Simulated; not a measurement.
# Ca2S10RbCd3, PBE: a self-consistent calculation at fixed positions

Program: an electronic-structure code (development build), plane waves with its own PAW datasets. The cell is a slab in vacuum. It was generated, and needn't be a real material.

## Input

Lengths are in Å, energies in eV and positions fractional. Keys for the starting density, mixing and convergence are left out.

```yaml
crystal:
  lattice:
    - [4.59009, 0.0, 0.0]
    - [-0.077686, 4.778538, 0.0]
    - [0.0, 0.0, 27.294194]
  atoms:
    - { symbol: Ca, position: [0.439324, 0.51129, 0.236608] }
    - { symbol: Ca, position: [0.487247, 0.494026, 0.039785] }
    - { symbol: S, position: [0.919615, 0.965488, 0.40946] }
    - { symbol: S, position: [0.915373, 0.009183, 0.539795] }
    - { symbol: S, position: [0.939157, 0.515103, 0.316302] }
    - { symbol: S, position: [0.438398, 0.005753, 0.318348] }
    - { symbol: S, position: [0.891118, 0.495172, 0.637284] }
    - { symbol: S, position: [0.36374, 0.985116, 0.636712] }
    - { symbol: S, position: [0.963384, 0.509448, 0.133097] }
    - { symbol: S, position: [0.480929, 0.024113, 0.135728] }
    - { symbol: S, position: [0.977359, 0.975922, 0.219606] }
    - { symbol: S, position: [0.978806, 0.988532, 0.054521] }
    - { symbol: Rb, position: [0.398322, 0.495735, 0.475677] }
    - { symbol: Cd, position: [0.966459, 0.988763, 0.136585] }
    - { symbol: Cd, position: [0.949321, 0.989132, 0.325234] }
    - { symbol: Cd, position: [0.885074, 0.992119, 0.618701] }
kpoints:
  mp_grid: { grid: [4, 4, 1], shift: [0.0, 0.0, 0.0] }
magnetization:
  spin_polarized: false
scf:
  occupations: { method: fermi_dirac }
  lower_state_search: "off"
hamiltonian:
  pseudopotentials: { kind: paw }
  xc: pbe
basis:
  ecutwfc: 420
```

## Result

- Free energy: -40681.4763 eV per cell, -2542.5923 eV per atom (its zero depends on the PAW datasets)
- Energy extrapolated to zero smearing: -40681.1633 eV per cell
- Valence electrons: 149
- k-points at the start of the run: 10
- Spin: not polarised

Electrons near each atom are the smooth valence density's integral over a sphere (radii in Å: Ca 1.40, S 1.32, Rb 1.40, Cd 1.40). The spheres may overlap, only waves up to 11 Å⁻¹ are summed, and the values aren't ionic charges.

| Atom | Electrons |
|---|---|
| Ca 1 | 8.22 |
| Ca 2 | 8.19 |
| S 3 | 5.12 |
| S 4 | 5.25 |
| S 5 | 5.28 |
| S 6 | 5.34 |
| S 7 | 5.09 |
| S 8 | 5.20 |
| S 9 | 5.32 |
| S 10 | 5.40 |
| S 11 | 5.28 |
| S 12 | 5.32 |
| Rb 13 | 7.43 |
| Cd 14 | 19.58 |
| Cd 15 | 19.30 |
| Cd 16 | 19.29 |

Long-wave Fourier components of the smooth valence density, as its integral over the cell times exp(-iG·r), in electrons:

| h k l | d, Å | Re | Im |
|---|---|---|---|
| 0 0 1 | 27.294 | -17.9 | -53.2 |
| 0 0 2 | 13.647 | -9.86 | -44.3 |
| 0 0 3 | 9.098 | 18.9 | 7.38 |
| 0 0 4 | 6.824 | -39.4 | -21.9 |
| 0 0 5 | 5.459 | -6.72 | -0.55 |
| 0 1 0 | 4.779 | 46.3 | 5.04 |
| 0 1 1 | 4.707 | -10.4 | -13.9 |
| 0 1 -1 | 4.707 | -16.0 | 11.8 |
| 1 0 0 | 4.590 | 41.6 | 17.8 |
| 0 0 6 | 4.549 | 22.3 | 36.7 |
| 1 0 1 | 4.526 | -11.8 | -22.3 |
| 1 0 -1 | 4.526 | -8.82 | 6.94 |
| 0 1 2 | 4.510 | -10.3 | -20.6 |
| 0 1 -2 | 4.510 | -10.8 | 16.7 |

This state isn't known to be the ground state.
